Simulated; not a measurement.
# Co2, a composed functional: a self-consistent calculation at fixed positions

Program: an electronic-structure code (development build), plane waves with its own PAW datasets. The system is an isolated atom, molecule or cluster in a periodic box.

## Input

Lengths are in Å, energies in eV and positions fractional. Keys for the starting density, mixing and convergence are left out.

```yaml
crystal:
  lattice:
    - [9.702055, 0.0, 0.0]
    - [0.0, 13.123763, 0.0]
    - [0.0, 0.0, 12.340847]
  atoms:
    - { symbol: Co, position: [0.421365, 0.865401, 0.668397] }
    - { symbol: Co, position: [0.319069, 0.650068, 0.590674] }
kpoints:
  mp_grid: { grid: [1, 1, 1], shift: [0.0, 0.0, 0.0] }
magnetization:
  spin_polarized: false
scf:
  occupations: { method: fermi_dirac }
  lower_state_search: "off"
hamiltonian:
  pseudopotentials: { kind: paw }
  xc: { exchange: { pbe: 0.83, b88: 0.17 }, correlation: pbe }
basis:
  ecutwfc: 420
```

## Result

- Free energy: -10243.6901 eV per cell, -5121.8450 eV per atom (its zero depends on the PAW datasets)
- Energy extrapolated to zero smearing: -10243.2295 eV per cell
- Valence electrons: 34
- k-points at the start of the run: 1
- Spin: not polarised

Electrons near each atom are the smooth valence density's integral over a sphere (radii in Å: Co 1.39). The spheres may overlap, only waves up to 11 Å⁻¹ are summed, and the values aren't ionic charges.

| Atom | Electrons |
|---|---|
| Co 1 | 15.77 |
| Co 2 | 15.77 |

Long-wave Fourier components of the smooth valence density, as its integral over the cell times exp(-iG·r), in electrons:

| h k l | d, Å | Re | Im |
|---|---|---|---|
| 0 1 0 | 13.124 | 1.27 | 26.1 |
| 0 0 1 | 12.341 | -22.1 | 23.4 |
| 1 0 0 | 9.702 | -21.3 | -22.6 |
| 0 1 1 | 8.990 | -15.1 | -13.0 |
| 0 1 -1 | 8.990 | 20.5 | -21.4 |
| 1 1 0 | 7.802 | 12.2 | -12.7 |
| 1 -1 0 | 7.802 | -22.9 | 19.6 |
| 1 0 1 | 7.627 | 27.1 | 0.04 |
| 1 0 -1 | 7.627 | -1.87 | 31.9 |
| 1 1 1 | 6.594 | 0.49 | 10.4 |
| 1 1 -1 | 6.594 | -23.1 | -0.23 |
| 1 -1 1 | 6.594 | 1.57 | -31.2 |
| 1 -1 -1 | 6.594 | 25.9 | 2.79 |
| 0 2 0 | 6.562 | -7.07 | 0.69 |

This state isn't known to be the ground state.
